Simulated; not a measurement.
# BaZrB2O6, PBE: a self-consistent calculation at fixed positions

Program: an electronic-structure code (development build), plane waves with its own PAW datasets. The cell is a known structure type with other elements put in, at an estimated volume. It was generated, and needn't be a real material.

## Input

Lengths are in Å, energies in eV and positions fractional. Keys for the starting density, mixing and convergence are left out.

```yaml
crystal:
  lattice:
    - [2.518457, 4.362096, 0.0]
    - [-2.518457, 4.362096, 0.0]
    - [-2.518457, 1.454029, 5.479326]
  atoms:
    - { symbol: Ba, position: [0.0, 0.0, 0.0] }
    - { symbol: Zr, position: [0.5, 0.0, 0.5] }
    - { symbol: B, position: [0.7658, 0.4684, 0.2974] }
    - { symbol: B, position: [0.2342, 0.5316, 0.7026] }
    - { symbol: O, position: [0.0767, 0.2869, 0.2905] }
    - { symbol: O, position: [0.6364, 0.7862, 0.2905] }
    - { symbol: O, position: [0.5774, 0.3459, 0.2905] }
    - { symbol: O, position: [0.9233, 0.7131, 0.7095] }
    - { symbol: O, position: [0.3636, 0.2138, 0.7095] }
    - { symbol: O, position: [0.4226, 0.6541, 0.7095] }
kpoints:
  mp_grid: { grid: [4, 5, 4], shift: [0.5, 0.0, 0.0] }
magnetization:
  spin_polarized: false
scf:
  occupations: { method: fermi_dirac }
  lower_state_search: "off"
hamiltonian:
  pseudopotentials: { kind: paw }
  xc: pbe
basis:
  ecutwfc: 420
```

## Result

- Free energy: -13862.3726 eV per cell, -1386.2373 eV per atom (its zero depends on the PAW datasets)
- Energy extrapolated to zero smearing: -13862.3726 eV per cell
- Valence electrons: 64
- k-points at the start of the run: 40
- Spin: not polarised

Electrons near each atom are the smooth valence density's integral over a sphere (radii in Å: Ba 1.40, Zr 1.40, B 1.15, O 0.95). The spheres may overlap, only waves up to 11 Å⁻¹ are summed, and the values aren't ionic charges.

| Atom | Electrons |
|---|---|
| Ba 1 | 7.33 |
| Zr 2 | 11.54 |
| B 3 | 5.37 |
| B 4 | 5.37 |
| O 5 | 5.98 |
| O 6 | 5.98 |
| O 7 | 5.98 |
| O 8 | 5.98 |
| O 9 | 5.98 |
| O 10 | 5.98 |

Long-wave Fourier components of the smooth valence density, as the integral over the cell of the density times exp(-iG·r), in electrons:

| h k l | d, Å | Re | Im |
|---|---|---|---|
| 0 0 1 | 5.479 | -12.1 | 0.00 |
| 0 1 1 | 4.216 | -9.06 | 0.00 |
| 1 1 0 | 4.216 | -9.06 | 0.00 |
| 1 0 0 | 4.216 | -9.06 | 0.00 |
| 0 1 0 | 3.853 | 3.42 | 0.00 |
| 1 1 1 | 3.853 | 3.42 | 0.00 |
| 1 0 -1 | 3.853 | 3.42 | 0.00 |
| 0 1 2 | 2.991 | 19.7 | 0.00 |
| 1 1 -1 | 2.991 | 19.7 | 0.00 |
| 1 0 1 | 2.991 | 19.7 | 0.00 |
| 0 0 2 | 2.740 | -16.0 | 0.00 |
| 0 1 -1 | 2.625 | 6.25 | 0.00 |
| 1 0 -2 | 2.625 | 6.25 | 0.00 |
| 1 1 2 | 2.625 | 6.25 | 0.00 |

This state isn't known to be the ground state.
